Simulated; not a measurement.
# Cu2Yb2Ge2Eu2H2Cl2, a composed functional: a self-consistent calculation at fixed positions

Program: an electronic-structure code (development build), plane waves with its own PAW datasets. The cell is a stack of two films. It was generated, and needn't be a real material.

## Input

Lengths are in Å, energies in eV and positions fractional. Keys for the starting density, mixing and convergence are left out.

```yaml
crystal:
  lattice:
    - [7.515018, -0.032516, -0.037532]
    - [0.017546, -4.127734, 0.013897]
    - [-0.040596, -0.027856, 8.321659]
  atoms:
    - { symbol: Cu, position: [0.986322, 0.365213, 0.075377] }
    - { symbol: Cu, position: [0.446627, 0.853442, 0.208073] }
    - { symbol: Yb, position: [0.250666, 0.339782, 0.353901] }
    - { symbol: Yb, position: [0.741937, 0.35865, 0.358254] }
    - { symbol: Ge, position: [0.519138, 0.342466, 0.070576] }
    - { symbol: Ge, position: [0.013116, 0.867961, 0.209551] }
    - { symbol: Eu, position: [0.996871, 0.327618, 0.818714] }
    - { symbol: Eu, position: [0.72004, 0.819075, 0.552878] }
    - { symbol: H, position: [0.872595, 0.802475, 0.819636] }
    - { symbol: H, position: [0.849095, 0.331891, 0.582837] }
    - { symbol: Cl, position: [0.525824, 0.345212, 0.815393] }
    - { symbol: Cl, position: [0.192441, 0.80673, 0.562894] }
kpoints:
  mp_grid: { grid: [3, 4, 2], shift: [0.5, 0.5, 0.0] }
magnetization:
  spin_polarized: false
scf:
  occupations: { method: fermi_dirac }
  lower_state_search: "off"
hamiltonian:
  pseudopotentials: { kind: paw }
  xc: { exchange: pbe, correlation: lda }
basis:
  ecutwfc: 420
```

## Result

- Free energy: -69625.2894 eV per cell, -5802.1075 eV per atom (its zero depends on the PAW datasets)
- Energy extrapolated to zero smearing: -69624.8025 eV per cell
- Valence electrons: 164
- k-points at the start of the run: 12
- Spin: not polarised

Electrons near each atom are the smooth valence density's integral over a sphere (radii in Å: Cu 1.40, Yb 1.40, Ge 1.40, Eu 1.40, H 0.66, Cl 1.28). The spheres may overlap, only waves up to 11 Å⁻¹ are summed, and the values aren't ionic charges.

| Atom | Electrons |
|---|---|
| Cu 1 | 19.06 |
| Cu 2 | 18.57 |
| Yb 3 | 22.12 |
| Yb 4 | 22.40 |
| Ge 5 | 13.10 |
| Ge 6 | 13.05 |
| Eu 7 | 15.06 |
| Eu 8 | 15.04 |
| H 9 | 0.70 |
| H 10 | 0.74 |
| Cl 11 | 6.33 |
| Cl 12 | 6.30 |

Long-wave Fourier components of the smooth valence density, as its integral over the cell times exp(-iG·r), in electrons:

| h k l | d, Å | Re | Im |
|---|---|---|---|
| 0 0 1 | 8.321 | -3.50 | -51.3 |
| 1 0 0 | 7.514 | 9.38 | 8.01 |
| 1 0 -1 | 5.605 | 18.1 | -18.0 |
| 1 0 1 | 5.550 | -2.12 | 3.07 |
| 0 0 2 | 4.161 | -14.8 | 3.30 |
| 0 1 0 | 4.128 | -23.5 | -30.1 |
| 2 0 0 | 3.757 | 13.9 | 0.19 |
| 0 1 1 | 3.708 | -11.4 | -10.5 |
| 0 1 -1 | 3.688 | -0.08 | -16.1 |
| 1 0 -2 | 3.655 | -0.77 | 10.8 |
| 1 1 0 | 3.631 | -8.64 | -17.2 |
| 1 0 2 | 3.625 | 3.21 | 15.3 |
| 1 -1 0 | 3.605 | -9.15 | 8.08 |
| 2 0 -1 | 3.437 | 60.7 | 5.20 |

This state isn't known to be the ground state.
